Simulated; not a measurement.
# CsCd4As3, HSE06: a self-consistent calculation at fixed positions

Program: an electronic-structure code (development build), plane waves with its own PAW datasets. The cell matches entry 4326065 of the Crystallography Open Database, at 0.972 times its volume per atom.

## Input

Lengths are in Å, energies in eV and positions fractional. Keys for the starting density, mixing and convergence are left out.

```yaml
crystal:
  lattice:
    - [4.456978, 0.0, 0.0]
    - [0.0, 4.456978, 0.0]
    - [0.0, 0.0, 10.686246]
  atoms:
    - { symbol: Cs, position: [0.0, 0.0, 0.5] }
    - { symbol: Cd, position: [0.0, 0.5, 0.16323] }
    - { symbol: Cd, position: [0.5, 0.0, 0.16323] }
    - { symbol: Cd, position: [0.0, 0.5, 0.83677] }
    - { symbol: Cd, position: [0.5, 0.0, 0.83677] }
    - { symbol: As, position: [0.5, 0.5, 0.3015] }
    - { symbol: As, position: [0.5, 0.5, 0.6985] }
    - { symbol: As, position: [0.0, 0.0, 0.0] }
kpoints:
  mp_grid: { grid: [3, 3, 1], shift: [0, 0, 0] }
magnetization:
  spin_polarized: false
scf:
  occupations: { method: gaussian, width: 0.0248 }
hamiltonian:
  pseudopotentials: { kind: paw }
  xc: hse06
basis:
  ecutwfc: 420
```

## Result

The hybrid ran on the mesh above. Its free energy and density were then corrected to a 4×4×2 mesh, by adding the change that a PBE run showed between the two meshes.

- Free energy: -53282.3406 eV per cell, -6660.2926 eV per atom (its zero depends on the PAW datasets)
- Valence electrons: 134
- k-points at the start of the run: 3
- Spin: not polarised

Electrons near each atom are the smooth valence density's integral over a sphere (radii in Å: Cs 1.40, Cd 1.40, As 1.40). The spheres may overlap, only waves up to 11 Å⁻¹ are summed, and the values aren't ionic charges.

| Atom | Electrons |
|---|---|
| Cs 1 | 6.70 |
| Cd 2 | 18.76 |
| Cd 3 | 18.76 |
| Cd 4 | 18.76 |
| Cd 5 | 18.76 |
| As 6 | 14.10 |
| As 7 | 14.10 |
| As 8 | 14.15 |

Long-wave Fourier components of the smooth valence density, as its integral over the cell times exp(-iG·r), in electrons:

| h k l | d, Å | Re | Im |
|---|---|---|---|
| 0 0 1 | 10.686 | 37.1 | 0.00 |
| 0 0 2 | 5.343 | -33.8 | 0.00 |
| 0 1 0 | 4.457 | -7.29 | 0.00 |
| 1 0 0 | 4.457 | -7.29 | 0.00 |
| 0 1 1 | 4.114 | 14.8 | 0.00 |
| 0 1 -1 | 4.114 | 14.8 | 0.00 |
| 1 0 1 | 4.114 | 14.8 | 0.00 |
| 1 0 -1 | 4.114 | 14.8 | 0.00 |
| 0 0 3 | 3.562 | -33.7 | 0.00 |
| 0 1 2 | 3.423 | 32.2 | 0.00 |
| 0 1 -2 | 3.423 | 32.2 | 0.00 |
| 1 0 2 | 3.423 | 32.2 | 0.00 |
| 1 0 -2 | 3.423 | 32.2 | 0.00 |
| 1 1 0 | 3.152 | -21.0 | 0.00 |

This state isn't known to be the ground state.
